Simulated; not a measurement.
# BaNiLa2O5, PBE: a self-consistent calculation at fixed positions

Program: an electronic-structure code (development build), plane waves with its own PAW datasets. The cell is a known structure type with other elements put in, then strained and with its atoms displaced. It was generated, and needn't be a real material.

## Input

Lengths are in Å, energies in eV and positions fractional. Keys for the starting density, mixing and convergence are left out.

```yaml
crystal:
  lattice:
    - [-0.001666, 6.004258, 0.097688]
    - [3.840128, -0.001071, -0.015075]
    - [1.94223, 2.905748, -6.004092]
  atoms:
    - { symbol: Ba, position: [0.018166, 0.036635, 0.994659] }
    - { symbol: Ni, position: [0.493567, 0.498171, 0.987873] }
    - { symbol: La, position: [0.694041, 0.201068, 0.59746] }
    - { symbol: La, position: [0.292685, 0.819083, 0.403536] }
    - { symbol: O, position: [0.116839, 0.372532, 0.295232] }
    - { symbol: O, position: [0.587897, 0.337536, 0.292842] }
    - { symbol: O, position: [0.887871, 0.627866, 0.708951] }
    - { symbol: O, position: [0.399329, 0.624156, 0.718493] }
    - { symbol: O, position: [0.5132, 0.993493, 0.005778] }
kpoints:
  mp_grid: { grid: [4, 5, 3], shift: [0.0, 0.0, 0.0] }
magnetization:
  spin_polarized: false
scf:
  occupations: { method: fermi_dirac }
  lower_state_search: "off"
hamiltonian:
  pseudopotentials: { kind: paw }
  xc: pbe
basis:
  ecutwfc: 420
```

## Result

- Free energy: -27137.0747 eV per cell, -3015.2305 eV per atom (its zero depends on the PAW datasets)
- Energy extrapolated to zero smearing: -27136.9937 eV per cell
- Valence electrons: 80
- k-points at the start of the run: 31
- Spin: not polarised

Electrons near each atom are the smooth valence density's integral over a sphere (radii in Å: Ba 1.40, Ni 1.38, La 1.40, O 0.95). The spheres may overlap, only waves up to 11 Å⁻¹ are summed, and the values aren't ionic charges.

| Atom | Electrons |
|---|---|
| Ba 1 | 7.35 |
| Ni 2 | 17.81 |
| La 3 | 8.34 |
| La 4 | 8.37 |
| O 5 | 5.63 |
| O 6 | 5.62 |
| O 7 | 5.61 |
| O 8 | 5.65 |
| O 9 | 5.71 |

Long-wave Fourier components of the smooth valence density, as its integral over the cell times exp(-iG·r), in electrons:

| h k l | d, Å | Re | Im |
|---|---|---|---|
| 0 0 1 | 6.043 | 10.3 | 1.46 |
| 1 0 0 | 5.446 | -20.6 | -1.66 |
| 1 0 1 | 5.308 | -20.6 | -1.60 |
| 0 1 1 | 3.668 | -13.8 | -2.81 |
| 0 1 0 | 3.652 | -14.5 | -2.04 |
| 1 0 -1 | 3.396 | -6.21 | 0.19 |
| 1 0 2 | 3.296 | -5.26 | -1.97 |
| 1 -1 0 | 3.235 | 4.12 | 0.43 |
| 1 1 1 | 3.234 | 6.03 | 1.22 |
| 0 0 2 | 3.022 | 8.28 | 2.76 |
| 2 0 1 | 3.001 | 11.2 | 1.20 |
| 1 -1 -1 | 2.881 | 18.6 | 0.35 |
| 1 1 0 | 2.864 | 17.2 | 1.19 |
| 1 1 2 | 2.839 | 17.2 | 1.08 |

This state isn't known to be the ground state.
